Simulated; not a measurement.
# MnO3La, PBE: a self-consistent calculation at fixed positions

Program: an electronic-structure code (development build), plane waves with its own PAW datasets. The cell is a known structure type with other elements put in, at an estimated volume. It was generated, and needn't be a real material.

## Input

Lengths are in Å, energies in eV and positions fractional. Keys for the starting density, mixing and convergence are left out.

```yaml
crystal:
  lattice:
    - [4.06636837, 0.0, 0.0]
    - [0.0, 4.06636837, 0.0]
    - [0.0, 0.0, 4.06636837]
  atoms:
    - { symbol: Mn, position: [0.0, 0.0, 0.0], spin: 4.0 }
    - { symbol: O, position: [0.5, 0.0, 0.0] }
    - { symbol: O, position: [0.0, 0.5, 0.0] }
    - { symbol: O, position: [0.0, 0.0, 0.5] }
    - { symbol: La, position: [0.5, 0.5, 0.5] }
kpoints:
  mp_grid: { grid: [5, 5, 5], shift: [0.5, 0.5, 0.5] }
magnetization:
  spin_polarized: true
scf:
  occupations: { method: fermi_dirac }
hamiltonian:
  pseudopotentials: { kind: paw }
  xc: pbe
basis:
  ecutwfc: 420
```

## Result

- Free energy: -11856.3253 eV per cell, -2371.2651 eV per atom (its zero depends on the PAW datasets)
- Energy extrapolated to zero smearing: -11856.3174 eV per cell
- Valence electrons: 44
- k-points at the start of the run: 10
- Spin: collinear
- Total spin moment of the cell: about 4.0 μB

Electrons near each atom are the smooth valence density's integral over a sphere (radii in Å: Mn 1.40, O 0.95, La 1.40). The spheres may overlap, only waves up to 11 Å⁻¹ are summed, and the values aren't ionic charges. The spin moments are the program's own, from other spheres that don't overlap.

| Atom | Electrons | Spin moment, μB |
|---|---|---|
| Mn 1 | 14.82 | 3.34 |
| O 2 | 5.63 | 0.04 |
| O 3 | 5.63 | 0.04 |
| O 4 | 5.63 | 0.04 |
| La 5 | 8.00 | 0.02 |

Long-wave Fourier components of the smooth valence density, as its integral over the cell times exp(-iG·r), in electrons:

| h k l | d, Å | Re | Im |
|---|---|---|---|
| 0 0 1 | 4.066 | 11.1 | 0.00 |
| 0 1 0 | 4.066 | 11.1 | 0.00 |
| 1 0 0 | 4.066 | 11.1 | 0.00 |
| 0 1 1 | 2.875 | 9.29 | 0.00 |
| 0 1 -1 | 2.875 | 9.29 | 0.00 |
| 1 0 1 | 2.875 | 9.29 | 0.00 |
| 1 0 -1 | 2.875 | 9.29 | 0.00 |
| 1 1 0 | 2.875 | 9.29 | 0.00 |
| 1 -1 0 | 2.875 | 9.29 | 0.00 |
| 1 1 1 | 2.348 | -4.74 | 0.00 |
| 1 1 -1 | 2.348 | -4.74 | 0.00 |
| 1 -1 1 | 2.348 | -4.74 | 0.00 |
| 1 -1 -1 | 2.348 | -4.74 | 0.00 |
| 0 0 2 | 2.033 | 18.3 | 0.00 |

This state isn't known to be the ground state.
